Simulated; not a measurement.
# TmK3O8V2, a composed functional: a self-consistent calculation at fixed positions

Program: an electronic-structure code (development build), plane waves with its own PAW datasets. The cell is strained, with displaced atoms. It was generated, and needn't be a real material.

## Input

Lengths are in Å, energies in eV and positions fractional. Keys for the starting density, mixing and convergence are left out.

```yaml
crystal:
  lattice:
    - [5.82209321, -0.00323803, -0.01783193]
    - [-2.91385082, 5.09057279, 0.00407984]
    - [-0.02306013, -0.00722155, 7.59554526]
  atoms:
    - { symbol: Tm, position: [0.00683951, 0.00343438, 0.50121109] }
    - { symbol: K, position: [0.67804084, 0.34105989, 0.70473013] }
    - { symbol: K, position: [0.33736717, 0.67912899, 0.29978205] }
    - { symbol: O, position: [0.67524628, 0.33646802, 0.03573557] }
    - { symbol: O, position: [0.33306511, 0.66484046, 0.96442386] }
    - { symbol: O, position: [0.16812603, 0.82705149, 0.67261461] }
    - { symbol: O, position: [0.17067368, 0.34523392, 0.67568373] }
    - { symbol: O, position: [0.64440295, 0.81567401, 0.67119968] }
    - { symbol: O, position: [0.82248896, 0.18023487, 0.32951576] }
    - { symbol: O, position: [0.34970263, 0.17484427, 0.32715009] }
    - { symbol: O, position: [0.83238134, 0.6492776, 0.3296929] }
    - { symbol: V, position: [0.66452667, 0.33336613, 0.25089361] }
    - { symbol: V, position: [0.3338778, 0.66406416, 0.74794164] }
    - { symbol: K, position: [0.00124729, 0.0119784, 0.99937557] }
kpoints:
  mp_grid: { grid: [4, 4, 3], shift: [0.5, 0.5, 0.5] }
magnetization:
  spin_polarized: false
scf:
  occupations: { method: fermi_dirac, width: 0.0642 }
  lower_state_search: standard
hamiltonian:
  pseudopotentials: { kind: paw }
  xc: { exchange: r2scan, correlation: pbe }
basis:
  ecutwfc: 500
```

## Result

- Free energy: -27946.5466 eV per cell, -1996.1819 eV per atom (its zero depends on the PAW datasets)
- Energy extrapolated to zero smearing: -27946.4614 eV per cell
- Valence electrons: 124
- k-points at the start of the run: 24
- Spin: not polarised

Electrons near each atom are the smooth valence density's integral over a sphere (radii in Å: Tm 1.40, K 1.40, O 0.95, V 1.40). The spheres may overlap, only waves up to 11 Å⁻¹ are summed, and the values aren't ionic charges.

| Atom | Electrons |
|---|---|
| Tm 1 | 21.00 |
| K 2 | 7.87 |
| K 3 | 7.86 |
| O 4 | 5.77 |
| O 5 | 5.76 |
| O 6 | 5.79 |
| O 7 | 5.81 |
| O 8 | 5.81 |
| O 9 | 5.82 |
| O 10 | 5.82 |
| O 11 | 5.79 |
| V 12 | 15.30 |
| V 13 | 15.08 |
| K 14 | 7.80 |

Long-wave Fourier components of the smooth valence density, as its integral over the cell times exp(-iG·r), in electrons:

| h k l | d, Å | Re | Im |
|---|---|---|---|
| 0 0 1 | 7.595 | -23.2 | 0.34 |
| 0 1 0 | 5.089 | 6.37 | -0.66 |
| 1 -1 0 | 5.056 | 6.40 | -0.48 |
| 1 0 0 | 5.051 | 7.54 | -0.49 |
| 0 1 -1 | 4.231 | 0.66 | 0.15 |
| 0 1 1 | 4.224 | -34.3 | -1.13 |
| 1 0 -1 | 4.218 | -34.0 | -0.02 |
| 1 -1 -1 | 4.217 | 1.46 | -0.05 |
| 1 -1 1 | 4.200 | -34.7 | 2.18 |
| 1 0 1 | 4.194 | 0.69 | 1.56 |
| 0 0 2 | 3.798 | -13.1 | 0.14 |
| 0 1 -2 | 3.046 | 28.2 | -0.47 |
| 1 0 -2 | 3.045 | 26.4 | -0.04 |
| 1 -1 -2 | 3.043 | 28.1 | 1.28 |

This state isn't known to be the ground state.
